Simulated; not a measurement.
# Tb2Pt4, PBE +U: a self-consistent calculation at fixed positions

Program: an electronic-structure code (development build), plane waves with its own PAW datasets. The cell matches entry 1537898 of the Crystallography Open Database, at 1.050 times its volume per atom.

## Input

Lengths are in Å, energies in eV and positions fractional. Keys for the starting density, mixing and convergence are left out.

```yaml
crystal:
  lattice:
    - [0.0, 3.87104849, 3.87104849]
    - [3.87104849, 0.0, 3.87104849]
    - [3.87104849, 3.87104849, 0.0]
  atoms:
    - { symbol: Tb, position: [0.0, 0.0, 0.0], spin: 6.0 }
    - { symbol: Tb, position: [0.25, 0.25, 0.25], spin: 6.0 }
    - { symbol: Pt, position: [0.625, 0.625, 0.625], spin: 0.0 }
    - { symbol: Pt, position: [0.125, 0.625, 0.625], spin: 0.0 }
    - { symbol: Pt, position: [0.625, 0.625, 0.125], spin: 0.0 }
    - { symbol: Pt, position: [0.625, 0.125, 0.625], spin: 0.0 }
kpoints:
  mp_grid: { grid: [4, 4, 4], shift: [0.0, 0.0, 0.0] }
magnetization:
  spin_polarized: true
scf:
  occupations: { method: methfessel_paxton, width: 0.0388 }
hamiltonian:
  pseudopotentials: { kind: paw }
  xc: pbe
  hubbard:
    projectors: all-electron-ortho-atomic
    sites: [{ species: Tb, l: f, u_eff: 4.46 }]
basis:
  ecutwfc: 420
```

## Result

- Free energy: -69985.3860 eV per cell, -11664.2310 eV per atom (its zero depends on the PAW datasets)
- Energy extrapolated to zero smearing: -69985.3857 eV per cell
- Valence electrons: 110
- k-points at the start of the run: 36 (the crystal's symmetry wasn't imposed)
- Spin: collinear
- Total spin moment of the cell: about 12.2 μB

Electrons near each atom are the smooth valence density's integral over a sphere (radii in Å: Tb 1.40, Pt 1.40). The spheres may overlap, only waves up to 11 Å⁻¹ are summed, and the values aren't ionic charges. The spin moments are the program's own, from other spheres that don't overlap.

| Atom | Electrons | Spin moment, μB |
|---|---|---|
| Tb 1 | 16.68 | 6.09 |
| Tb 2 | 16.68 | 6.09 |
| Pt 3 | 17.05 | -0.04 |
| Pt 4 | 17.05 | -0.04 |
| Pt 5 | 17.05 | -0.04 |
| Pt 6 | 17.05 | -0.04 |

Long-wave Fourier components of the smooth valence density, as its integral over the cell times exp(-iG·r), in electrons:

| h k l | d, Å | Re | Im |
|---|---|---|---|
| 0 0 1 | 4.470 | -5.49 | 5.49 |
| 0 1 0 | 4.470 | -5.49 | 5.49 |
| 1 0 0 | 4.470 | -5.49 | 5.49 |
| 1 1 1 | 4.470 | -5.49 | -5.49 |
| 0 1 -1 | 2.737 | 21.1 | 0.00 |
| 1 0 -1 | 2.737 | 21.1 | 0.00 |
| 1 1 2 | 2.737 | 21.1 | 0.00 |
| 1 2 1 | 2.737 | 21.1 | 0.00 |
| 1 -1 0 | 2.737 | 21.1 | 0.00 |
| 2 1 1 | 2.737 | 21.1 | 0.00 |
| 1 1 -1 | 2.334 | 20.6 | -20.6 |
| 1 2 0 | 2.334 | 20.6 | 20.6 |
| 2 1 0 | 2.334 | 20.6 | 20.6 |
| 2 2 1 | 2.334 | 20.6 | -20.6 |

This state isn't known to be the ground state. An open f shell has many self-consistent states, and a run often ends in a higher one.
